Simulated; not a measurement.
# Rb2GeF6, LDA: a self-consistent calculation at fixed positions

Program: an electronic-structure code (development build), plane waves with its own PAW datasets. The cell is a slab in vacuum. It was generated, and needn't be a real material.

## Input

Lengths are in Å, energies in eV and positions fractional. Keys for the starting density, mixing and convergence are left out.

```yaml
crystal:
  lattice:
    - [5.649759, 0.0, 0.0]
    - [0.012007, -4.674118, 0.0]
    - [0.0, 0.0, 21.26123731]
  atoms:
    - { symbol: Rb, position: [0.396095, 0.769114, 0.40259093] }
    - { symbol: Rb, position: [0.84421, 0.258015, 0.48369164] }
    - { symbol: Ge, position: [0.393539, 0.953281, 0.56392708] }
    - { symbol: F, position: [0.408989, 0.161871, 0.48368813] }
    - { symbol: F, position: [0.581657, 0.207016, 0.5872757] }
    - { symbol: F, position: [0.173539, 0.164501, 0.60021141] }
    - { symbol: F, position: [0.905209, 0.820386, 0.39978859] }
    - { symbol: F, position: [0.632348, 0.784193, 0.51682739] }
    - { symbol: F, position: [0.159002, 0.803815, 0.52149585] }
kpoints:
  mp_grid: { grid: [3, 4, 1], shift: [0.5, 0.5, 0.0] }
magnetization:
  spin_polarized: false
scf:
  occupations: { method: fermi_dirac }
  lower_state_search: "off"
hamiltonian:
  pseudopotentials: { kind: paw }
  xc: lda
efield:
  axis: 3
  dipole_correction: true
  amplitude: -0.15
basis:
  ecutwfc: 420
```

## Result

- Free energy: -15323.1465 eV per cell, -1702.5718 eV per atom (its zero depends on the PAW datasets)
- Energy extrapolated to zero smearing: -15323.1353 eV per cell
- Valence electrons: 74
- k-points at the start of the run: 6
- Spin: not polarised

Electrons near each atom are the smooth valence density's integral over a sphere (radii in Å: Rb 1.40, Ge 1.40, F 0.96). The spheres may overlap, only waves up to 11 Å⁻¹ are summed, and the values aren't ionic charges.

| Atom | Electrons |
|---|---|
| Rb 1 | 7.46 |
| Rb 2 | 7.50 |
| Ge 3 | 15.05 |
| F 4 | 6.72 |
| F 5 | 6.77 |
| F 6 | 6.70 |
| F 7 | 6.61 |
| F 8 | 6.67 |
| F 9 | 6.71 |

Long-wave Fourier components of the smooth valence density, as the integral over the cell of the density times exp(-iG·r), in electrons:

| h k l | d, Å | Re | Im |
|---|---|---|---|
| 0 0 1 | 21.261 | -66.8 | 4.05 |
| 0 0 2 | 10.631 | 47.8 | -8.01 |
| 0 0 3 | 7.087 | -24.2 | 11.4 |
| 1 0 0 | 5.650 | -14.3 | -8.81 |
| 1 0 1 | 5.460 | 18.3 | 2.70 |
| 1 0 -1 | 5.460 | 8.39 | 12.4 |
| 0 0 4 | 5.315 | 3.73 | -13.3 |
| 1 0 2 | 4.989 | -19.2 | 4.42 |
| 1 0 -2 | 4.989 | -2.28 | -12.9 |
| 0 1 0 | 4.674 | 25.9 | 4.18 |
| 0 1 1 | 4.565 | -13.7 | 1.42 |
| 0 1 -1 | 4.565 | -33.0 | -8.62 |
| 1 0 3 | 4.418 | 16.7 | -10.5 |
| 1 0 -3 | 4.418 | -2.64 | 10.8 |

This state isn't known to be the ground state.
